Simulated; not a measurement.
# Rh4B4Cu4, r2SCAN: a self-consistent calculation at fixed positions

Program: an electronic-structure code (development build), plane waves with its own PAW datasets. The cell is a known structure type with other elements put in, then strained and with its atoms displaced. It was generated, and needn't be a real material.

## Input

Lengths are in Å, energies in eV and positions fractional. Keys for the starting density, mixing and convergence are left out.

```yaml
crystal:
  lattice:
    - [0.010353, 4.32577, 3.331516]
    - [-0.063938, -4.315315, 3.317441]
    - [4.892746, 0.037174, -3.365653]
  atoms:
    - { symbol: Rh, position: [0.707667, 0.623495, 0.281461] }
    - { symbol: Rh, position: [0.389461, 0.375401, 0.737805] }
    - { symbol: Rh, position: [0.151228, 0.642009, 0.228734] }
    - { symbol: Rh, position: [0.385302, 0.891432, 0.799023] }
    - { symbol: B, position: [0.677744, 0.317577, 0.961164] }
    - { symbol: B, position: [0.322575, 0.688275, 0.035927] }
    - { symbol: B, position: [0.491655, 0.648406, 0.558065] }
    - { symbol: B, position: [0.102297, 0.952486, 0.458496] }
    - { symbol: Cu, position: [0.877564, 0.552767, 0.687056] }
    - { symbol: Cu, position: [0.845672, 0.132227, 0.31543] }
    - { symbol: Cu, position: [0.910224, 0.067024, 0.773684] }
    - { symbol: Cu, position: [0.286315, 0.099636, 0.205566] }
kpoints:
  mp_grid: { grid: [4, 4, 4], shift: [0.0, 0.5, 0.5] }
magnetization:
  spin_polarized: false
scf:
  occupations: { method: fermi_dirac }
  lower_state_search: "off"
hamiltonian:
  pseudopotentials: { kind: paw }
  xc: r2scan
basis:
  ecutwfc: 500
```

## Result

- Free energy: -52812.0897 eV per cell, -4401.0075 eV per atom (its zero depends on the PAW datasets)
- Energy extrapolated to zero smearing: -52812.0340 eV per cell
- Valence electrons: 156
- k-points at the start of the run: 32
- Spin: not polarised

Electrons near each atom are the smooth valence density's integral over a sphere (radii in Å: Rh 1.40, B 1.15, Cu 1.40). The spheres may overlap, only waves up to 11 Å⁻¹ are summed, and the values aren't ionic charges.

| Atom | Electrons |
|---|---|
| Rh 1 | 16.88 |
| Rh 2 | 16.91 |
| Rh 3 | 17.17 |
| Rh 4 | 16.84 |
| B 5 | 3.44 |
| B 6 | 3.53 |
| B 7 | 3.08 |
| B 8 | 3.49 |
| Cu 9 | 18.71 |
| Cu 10 | 18.62 |
| Cu 11 | 18.57 |
| Cu 12 | 18.68 |

Long-wave Fourier components of the smooth valence density, as its integral over the cell times exp(-iG·r), in electrons:

| h k l | d, Å | Re | Im |
|---|---|---|---|
| 0 0 1 | 4.865 | -3.74 | 0.53 |
| 0 1 -1 | 4.674 | 6.97 | 5.13 |
| 1 0 -1 | 4.644 | -5.02 | -12.1 |
| 1 0 0 | 4.634 | 13.0 | 0.91 |
| 0 1 0 | 4.582 | 5.92 | -1.87 |
| 1 -1 0 | 4.320 | 2.11 | -7.86 |
| 1 1 -1 | 3.324 | 3.04 | -1.11 |
| 1 -1 1 | 3.259 | -8.29 | 0.14 |
| 1 -1 -1 | 3.203 | -0.68 | -3.11 |
| 0 1 -2 | 2.790 | -10.4 | -14.6 |
| 1 0 -2 | 2.766 | 3.11 | 0.24 |
| 1 1 -2 | 2.766 | -0.34 | -20.6 |
| 1 0 1 | 2.760 | -13.1 | -16.6 |
| 0 1 1 | 2.732 | 8.18 | -6.10 |

This state isn't known to be the ground state.
